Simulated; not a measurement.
# Ag2YIn, PBE0: a self-consistent calculation at fixed positions

Program: an electronic-structure code (development build), plane waves with its own PAW datasets. The cell matches entry 1509655 of the Crystallography Open Database, at 0.999 times its volume per atom.

## Input

Lengths are in Å, energies in eV and positions fractional. Keys for the starting density, mixing and convergence are left out.

```yaml
crystal:
  lattice:
    - [0.0, 3.455818, 3.455818]
    - [3.455818, 0.0, 3.455818]
    - [3.455818, 3.455818, 0.0]
  atoms:
    - { symbol: Ag, position: [0.25, 0.25, 0.25] }
    - { symbol: Ag, position: [0.75, 0.75, 0.75] }
    - { symbol: "Y", position: [0.5, 0.5, 0.5] }
    - { symbol: In, position: [0.0, 0.0, 0.0] }
kpoints:
  mp_grid: { grid: [3, 3, 3], shift: [0, 0, 0] }
magnetization:
  spin_polarized: false
scf:
  occupations: { method: fermi_dirac, width: 0.1372 }
hamiltonian:
  pseudopotentials: { kind: paw }
  xc: pbe0
basis:
  ecutwfc: 420
```

## Result

The hybrid ran on the mesh above. Its free energy and density were then corrected to a 5×5×5 mesh, by adding the change that a PBE run showed between the two meshes.

- Free energy: -24639.9098 eV per cell, -6159.9775 eV per atom (its zero depends on the PAW datasets)
- Valence electrons: 62
- k-points at the start of the run: 4
- Spin: not polarised

Electrons near each atom are the smooth valence density's integral over a sphere (radii in Å: Ag 1.40, Y 1.40, In 1.40). The spheres may overlap, only waves up to 11 Å⁻¹ are summed, and the values aren't ionic charges.

| Atom | Electrons |
|---|---|
| Ag 1 | 18.18 |
| Ag 2 | 18.18 |
| Y 3 | 8.85 |
| In 4 | 11.50 |

Long-wave Fourier components of the smooth valence density, as the integral over the cell of the density times exp(-iG·r), in electrons:

| h k l | d, Å | Re | Im |
|---|---|---|---|
| 0 1 0 | 3.990 | 2.50 | 0.00 |
| 1 0 0 | 3.990 | 2.50 | 0.00 |
| 0 0 1 | 3.990 | 2.50 | 0.00 |
| 1 1 1 | 3.990 | 2.50 | 0.00 |
| 0 1 1 | 3.456 | -13.2 | 0.00 |
| 1 0 1 | 3.456 | -13.2 | 0.00 |
| 1 1 0 | 3.456 | -13.2 | 0.00 |
| 1 -1 0 | 2.444 | 31.2 | 0.00 |
| 0 1 -1 | 2.444 | 31.2 | 0.00 |
| 1 0 -1 | 2.444 | 31.2 | 0.00 |
| 1 2 1 | 2.444 | 31.2 | 0.00 |
| 2 1 1 | 2.444 | 31.2 | 0.00 |
| 1 1 2 | 2.444 | 31.2 | 0.00 |
| 1 -1 1 | 2.084 | 1.92 | 0.00 |

This state isn't known to be the ground state.
